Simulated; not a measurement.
# PrMn2Si2, PBE: a self-consistent calculation at fixed positions

Program: an electronic-structure code (development build), plane waves with its own PAW datasets. The cell is strained, with displaced atoms. It was generated, and needn't be a real material.

## Input

Lengths are in Å, energies in eV and positions fractional. Keys for the starting density, mixing and convergence are left out.

```yaml
crystal:
  lattice:
    - [0.021423, 4.066363, -0.102028]
    - [4.048875, 0.021423, -0.005635]
    - [2.042545, 2.177818, -5.424768]
  atoms:
    - { symbol: Pr, position: [0.009531, 0.927623, 0.005482] }
    - { symbol: Mn, position: [0.781078, 0.238079, 0.500736] }
    - { symbol: Mn, position: [0.210302, 0.812424, 0.493561] }
    - { symbol: Si, position: [0.458504, 0.410077, 0.128289] }
    - { symbol: Si, position: [0.641907, 0.597696, 0.772151] }
kpoints:
  mp_grid: { grid: [5, 5, 4], shift: [0.0, 0.0, 0.5] }
magnetization:
  spin_polarized: false
scf:
  occupations: { method: fermi_dirac }
  lower_state_search: "off"
hamiltonian:
  pseudopotentials: { kind: paw }
  xc: pbe
basis:
  ecutwfc: 420
```

## Result

- Free energy: -16002.1210 eV per cell, -3200.4242 eV per atom (its zero depends on the PAW datasets)
- Energy extrapolated to zero smearing: -16001.8633 eV per cell
- Valence electrons: 51
- k-points at the start of the run: 50
- Spin: not polarised

Electrons near each atom are the smooth valence density's integral over a sphere (radii in Å: Pr 1.40, Mn 1.40, Si 1.40). The spheres may overlap, only waves up to 11 Å⁻¹ are summed, and the values aren't ionic charges.

| Atom | Electrons |
|---|---|
| Pr 1 | 10.50 |
| Mn 2 | 14.38 |
| Mn 3 | 14.46 |
| Si 4 | 3.87 |
| Si 5 | 4.05 |

Long-wave Fourier components of the smooth valence density, as its integral over the cell times exp(-iG·r), in electrons:

| h k l | d, Å | Re | Im |
|---|---|---|---|
| 0 0 1 | 5.366 | -14.4 | -0.04 |
| 1 0 1 | 3.864 | -1.56 | -0.95 |
| 0 1 1 | 3.791 | -1.23 | 2.85 |
| 0 1 0 | 3.785 | 8.98 | 2.51 |
| 1 0 0 | 3.738 | 9.63 | 0.66 |
| 1 1 1 | 2.883 | -13.3 | 4.07 |
| 1 -1 0 | 2.853 | -11.4 | -6.49 |
| 1 0 2 | 2.754 | 10.1 | -0.28 |
| 0 1 2 | 2.684 | 7.92 | 1.34 |
| 0 0 2 | 2.683 | 23.2 | -0.23 |
| 0 1 -1 | 2.678 | -0.67 | 3.00 |
| 1 0 -1 | 2.621 | 0.65 | -0.23 |
| 1 1 2 | 2.580 | 23.3 | -0.21 |
| 1 -1 1 | 2.555 | 20.3 | 1.17 |

This state isn't known to be the ground state.
